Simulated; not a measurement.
# CuSnNi2, a composed functional: a self-consistent calculation at fixed positions

Program: an electronic-structure code (development build), plane waves with its own PAW datasets. The cell is a known structure type with other elements put in, then strained and with its atoms displaced. It was generated, and needn't be a real material.

## Input

Lengths are in Å, energies in eV and positions fractional. Keys for the starting density, mixing and convergence are left out.

```yaml
crystal:
  lattice:
    - [-0.04301, 2.974595, 2.957036]
    - [2.944294, -0.047082, 2.961109]
    - [2.962082, 2.996456, -0.06487]
  atoms:
    - { symbol: Cu, position: [0.464049, 0.496194, 0.502837] }
    - { symbol: Sn, position: [0.027649, 0.871202, 0.994232] }
    - { symbol: Ni, position: [0.327906, 0.247637, 0.207621] }
    - { symbol: Ni, position: [0.744895, 0.765555, 0.778721] }
kpoints:
  mp_grid: { grid: [3, 3, 3], shift: [0, 0, 0] }
magnetization:
  spin_polarized: false
scf:
  occupations: { method: methfessel_paxton, width: 0.2599 }
hamiltonian:
  pseudopotentials: { kind: paw }
  xc:
    exchange: hjs_pbesol
    correlation: pbesol
    exx: { coeff: 0.218, omega: 0.193 }
basis:
  ecutwfc: 420
```

## Result

The hybrid ran on the mesh above. Its free energy and density were then corrected to a 5×5×5 mesh, by adding the change that a PBEsol run showed between the two meshes.

- Free energy: -24190.5362 eV per cell, -6047.6340 eV per atom (its zero depends on the PAW datasets)
- Valence electrons: 69
- k-points at the start of the run: 14
- Spin: not polarised

Electrons near each atom are the smooth valence density's integral over a sphere (radii in Å: Cu 1.40, Sn 1.40, Ni 1.38). The spheres may overlap, only waves up to 11 Å⁻¹ are summed, and the values aren't ionic charges.

| Atom | Electrons |
|---|---|
| Cu 1 | 18.82 |
| Sn 2 | 12.89 |
| Ni 3 | 18.05 |
| Ni 4 | 18.16 |

Long-wave Fourier components of the smooth valence density, as the integral over the cell of the density times exp(-iG·r), in electrons:

| h k l | d, Å | Re | Im |
|---|---|---|---|
| 0 0 1 | 3.494 | 0.16 | 0.90 |
| 0 1 0 | 3.466 | -7.59 | 6.18 |
| 1 0 0 | 3.461 | -13.5 | -3.34 |
| 1 1 1 | 3.395 | -8.52 | 2.19 |
| 1 0 1 | 3.008 | -4.57 | 7.01 |
| 1 1 0 | 2.990 | -5.15 | 15.7 |
| 0 1 1 | 2.974 | -6.35 | 6.16 |
| 0 1 -1 | 2.146 | 37.9 | 2.62 |
| 1 0 -1 | 2.131 | 36.0 | -3.55 |
| 1 -1 0 | 2.124 | 35.4 | -6.14 |
| 1 1 2 | 2.106 | 36.7 | 2.20 |
| 2 1 1 | 2.097 | 34.5 | -1.52 |
| 1 2 1 | 2.087 | 32.8 | 2.62 |
| 1 -1 1 | 1.824 | -9.48 | -5.36 |

This state isn't known to be the ground state. Spin polarisation was switched off, and a magnetic state may lie much lower.
